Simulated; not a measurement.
# KAu4O8, r2SCAN: a self-consistent calculation at fixed positions

Program: an electronic-structure code (development build), plane waves with its own PAW datasets. The cell is a known structure type with other elements put in, at an estimated volume. It was generated, and needn't be a real material.

## Input

Lengths are in Å, energies in eV and positions fractional. Keys for the starting density, mixing and convergence are left out.

```yaml
crystal:
  lattice:
    - [0.0, 0.0, 3.289382]
    - [5.247597, -5.247597, 1.644691]
    - [5.247597, 5.247597, -1.644691]
  atoms:
    - { symbol: K, position: [0.5, 0.0, 0.0] }
    - { symbol: Au, position: [0.1664, 0.18473, 0.51753] }
    - { symbol: Au, position: [0.35113, 0.48247, 0.18472] }
    - { symbol: Au, position: [0.8336, 0.81527, 0.48247] }
    - { symbol: Au, position: [0.64887, 0.51753, 0.81528] }
    - { symbol: O, position: [0.5451, 0.2951, 0.3853] }
    - { symbol: O, position: [0.8402, 0.6147, 0.2951] }
    - { symbol: O, position: [0.4549, 0.7049, 0.6147] }
    - { symbol: O, position: [0.1598, 0.3853, 0.7049] }
    - { symbol: O, position: [0.7968, 0.0516, 0.6452] }
    - { symbol: O, position: [0.8484, 0.3548, 0.0516] }
    - { symbol: O, position: [0.2032, 0.9484, 0.3548] }
    - { symbol: O, position: [0.1516, 0.6452, 0.9484] }
kpoints:
  mp_grid: { grid: [6, 3, 3], shift: [0.0, 0.0, 0.0] }
magnetization:
  spin_polarized: false
scf:
  occupations: { method: fermi_dirac }
  lower_state_search: "off"
hamiltonian:
  pseudopotentials: { kind: paw }
  xc: r2scan
basis:
  ecutwfc: 500
```

## Result

- Free energy: -58725.9530 eV per cell, -4517.3810 eV per atom (its zero depends on the PAW datasets)
- Energy extrapolated to zero smearing: -58725.8901 eV per cell
- Valence electrons: 133
- k-points at the start of the run: 28
- Spin: not polarised

Electrons near each atom are the smooth valence density's integral over a sphere (radii in Å: K 1.40, Au 1.40, O 0.95). The spheres may overlap, only waves up to 11 Å⁻¹ are summed, and the values aren't ionic charges.

| Atom | Electrons |
|---|---|
| K 1 | 7.78 |
| Au 2 | 18.05 |
| Au 3 | 18.05 |
| Au 4 | 18.05 |
| Au 5 | 18.05 |
| O 6 | 5.63 |
| O 7 | 5.63 |
| O 8 | 5.63 |
| O 9 | 5.63 |
| O 10 | 5.59 |
| O 11 | 5.59 |
| O 12 | 5.59 |
| O 13 | 5.59 |

Long-wave Fourier components of the smooth valence density, as its integral over the cell times exp(-iG·r), in electrons:

| h k l | d, Å | Re | Im |
|---|---|---|---|
| 0 0 1 | 7.421 | -20.6 | 0.00 |
| 0 1 0 | 7.421 | -20.6 | 0.00 |
| 0 1 1 | 5.248 | -26.0 | 0.00 |
| 0 1 -1 | 5.248 | -26.0 | 0.00 |
| 0 0 2 | 3.711 | 12.1 | 0.00 |
| 0 2 0 | 3.711 | 12.1 | 0.00 |
| 0 1 2 | 3.319 | 22.0 | 0.00 |
| 0 1 -2 | 3.319 | 39.4 | 0.00 |
| 0 2 1 | 3.319 | 39.4 | 0.00 |
| 0 2 -1 | 3.319 | 22.0 | 0.00 |
| 1 0 0 | 3.139 | -3.34 | 0.00 |
| 1 0 -1 | 3.139 | -3.34 | 0.00 |
| 1 1 0 | 3.139 | -3.34 | 0.00 |
| 1 1 -1 | 3.139 | -3.34 | 0.00 |

This state isn't known to be the ground state.
